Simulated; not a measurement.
# Mn2NiO4, PBE +U with spin-orbit coupling: a self-consistent calculation at fixed positions

Program: an electronic-structure code (development build), plane waves with its own PAW datasets. The cell is a known structure type with other elements put in, then strained and with its atoms displaced. It was generated, and needn't be a real material.

## Input

Lengths are in Å, energies in eV and positions fractional. Keys for the starting density, mixing and convergence are left out.

```yaml
crystal:
  lattice:
    - [0.001363, 3.466124, 0.003996]
    - [3.459806, 0.001363, -0.00596]
    - [1.739858, 1.727525, -5.394809]
  atoms:
    - { symbol: Mn, position: [0.343789, 0.338436, 0.300957], spin: 4.5, spin_axis: [0.00039, 1.0, 0.00115] }
    - { symbol: Mn, position: [0.634024, 0.644867, 0.698568], spin: 4.5, spin_axis: [0.00039, 1.0, 0.00115] }
    - { symbol: Ni, position: [0.996149, 0.008789, 0.991867], spin: 2, spin_axis: [0.00039, 1.0, 0.00115] }
    - { symbol: O, position: [0.502798, 0.995411, 0.001813] }
    - { symbol: O, position: [0.000453, 0.495192, 0.001539] }
    - { symbol: O, position: [0.746333, 0.246101, 0.503659] }
    - { symbol: O, position: [0.261189, 0.732965, 0.497268] }
kpoints:
  mp_grid: { grid: [5, 6, 4], shift: [0.5, 0.5, 0.0] }
magnetization:
  noncollinear: true
  spin_orbit: true
scf:
  occupations: { method: fermi_dirac }
hamiltonian:
  pseudopotentials: { kind: paw_fr }
  xc: pbe
  hubbard:
    projectors: all-electron-ortho-atomic
    sites:
      - { species: Mn, l: d, u_eff: 2.74 }
      - { species: Ni, l: d, u_eff: 2.3 }
basis:
  ecutwfc: 420
```

## Result

- Free energy: -15900.9153 eV per cell, -2271.5593 eV per atom (its zero depends on the PAW datasets)
- Energy extrapolated to zero smearing: -15900.8620 eV per cell
- Valence electrons: 72
- k-points at the start of the run: 120
- Spin: spinor wavefunctions
- Total spin moment of the cell: about (1.2, 2.1, 7.6) μB

Electrons near each atom are the smooth valence density's integral over a sphere (radii in Å: Mn 1.40, Ni 1.38, O 0.95). The spheres may overlap, only waves up to 11 Å⁻¹ are summed, and the values aren't ionic charges. The spin moments are the program's own, under a smooth weight round each atom that overlaps its neighbours', so an atom can show some of a neighbour's spin and they needn't add up to the total.

| Atom | Electrons | Spin moment (x, y, z), μB |
|---|---|---|
| Mn 1 | 14.47 | 0.59, 1.02, 3.67 |
| Mn 2 | 14.50 | 0.59, 1.02, 3.66 |
| Ni 3 | 19.90 | -0.02, -0.03, -0.10 |
| O 4 | 5.85 | 0.01, 0.02, 0.08 |
| O 5 | 5.86 | 0.01, 0.02, 0.08 |
| O 6 | 5.70 | 0.05, 0.09, 0.34 |
| O 7 | 5.70 | 0.06, 0.09, 0.34 |

Eigenvalues of the Hubbard occupation matrices (spin and orbital together):

- Mn 1 3d: 0.04 0.05 0.12 0.12 0.15 0.82 0.93 0.94 0.99 0.99
- Mn 2 3d: 0.05 0.05 0.11 0.12 0.15 0.80 0.94 0.95 0.99 0.99
- Ni 3 3d: 0.41 0.42 0.92 0.92 0.93 0.94 0.97 0.98 0.98 0.99

Long-wave Fourier components of the smooth valence density, as its integral over the cell times exp(-iG·r), in electrons:

| h k l | d, Å | Re | Im |
|---|---|---|---|
| 0 0 1 | 5.394 | 7.92 | 0.73 |
| 1 0 0 | 3.302 | 0.43 | -0.51 |
| 0 1 1 | 3.298 | 1.75 | -0.73 |
| 1 0 1 | 3.298 | 2.30 | 0.28 |
| 0 1 0 | 3.291 | 1.34 | -1.46 |
| 0 0 2 | 2.697 | 13.9 | 1.03 |
| 1 0 -1 | 2.498 | 29.9 | 0.86 |
| 0 1 2 | 2.498 | 28.9 | 1.49 |
| 1 0 2 | 2.493 | 29.6 | 2.88 |
| 0 1 -1 | 2.489 | 29.7 | -0.40 |
| 1 1 1 | 2.450 | 14.7 | 2.11 |
| 1 -1 0 | 2.448 | 14.8 | 2.29 |
| 1 -1 -1 | 2.232 | 6.90 | -0.13 |
| 1 1 2 | 2.231 | 5.87 | 0.39 |

This state isn't known to be the ground state.
